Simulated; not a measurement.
# Zr2N2Br2, r2SCAN: a self-consistent calculation at fixed positions

Program: an electronic-structure code (development build), plane waves with its own PAW datasets. The cell is strained, with displaced atoms. It was generated, and needn't be a real material.

## Input

Lengths are in Å, energies in eV and positions fractional. Keys for the starting density, mixing and convergence are left out.

```yaml
crystal:
  lattice:
    - [4.052894, 0.106352, 0.009329]
    - [0.092528, 3.454601, 0.020929]
    - [0.01972, 0.050853, 8.894455]
  atoms:
    - { symbol: Zr, position: [0.05516, 0.479858, 0.109232] }
    - { symbol: Zr, position: [0.479775, 0.025546, 0.891972] }
    - { symbol: "N", position: [0.994346, 0.046059, 0.953803] }
    - { symbol: "N", position: [0.512036, 0.443169, 0.034427] }
    - { symbol: Br, position: [0.947284, 0.942368, 0.353106] }
    - { symbol: Br, position: [0.464879, 0.499105, 0.634921] }
kpoints:
  mp_grid: { grid: [5, 5, 2], shift: [0.0, 0.5, 0.5] }
magnetization:
  spin_polarized: false
scf:
  occupations: { method: fermi_dirac }
  lower_state_search: "off"
hamiltonian:
  pseudopotentials: { kind: paw }
  xc: r2scan
basis:
  ecutwfc: 500
```

## Result

- Free energy: -14755.0929 eV per cell, -2459.1821 eV per atom (its zero depends on the PAW datasets)
- Energy extrapolated to zero smearing: -14755.0929 eV per cell
- Valence electrons: 48
- k-points at the start of the run: 25
- Spin: not polarised

Electrons near each atom are the smooth valence density's integral over a sphere (radii in Å: Zr 1.40, N 1.02, Br 1.40). The spheres may overlap, only waves up to 11 Å⁻¹ are summed, and the values aren't ionic charges.

| Atom | Electrons |
|---|---|
| Zr 1 | 10.32 |
| Zr 2 | 10.43 |
| N 3 | 5.07 |
| N 4 | 5.17 |
| Br 5 | 6.12 |
| Br 6 | 6.11 |

Long-wave Fourier components of the smooth valence density, as its integral over the cell times exp(-iG·r), in electrons:

| h k l | d, Å | Re | Im |
|---|---|---|---|
| 0 0 1 | 8.894 | 18.0 | 0.02 |
| 0 0 2 | 4.447 | 9.13 | 0.36 |
| 1 0 0 | 4.049 | -0.50 | -2.71 |
| 1 0 1 | 3.690 | 0.68 | -14.9 |
| 1 0 -1 | 3.679 | -0.85 | 10.1 |
| 0 1 0 | 3.451 | -0.18 | -3.18 |
| 0 1 1 | 3.230 | 1.48 | 0.28 |
| 0 1 -1 | 3.205 | -0.78 | -9.05 |
| 1 0 2 | 3.000 | -3.46 | -2.83 |
| 1 0 -2 | 2.988 | 1.82 | 1.81 |
| 0 0 3 | 2.965 | 5.00 | 1.21 |
| 0 1 2 | 2.742 | -1.02 | 15.3 |
| 0 1 -2 | 2.711 | 0.22 | -19.9 |
| 1 1 0 | 2.698 | 0.03 | 3.38 |

This state isn't known to be the ground state.
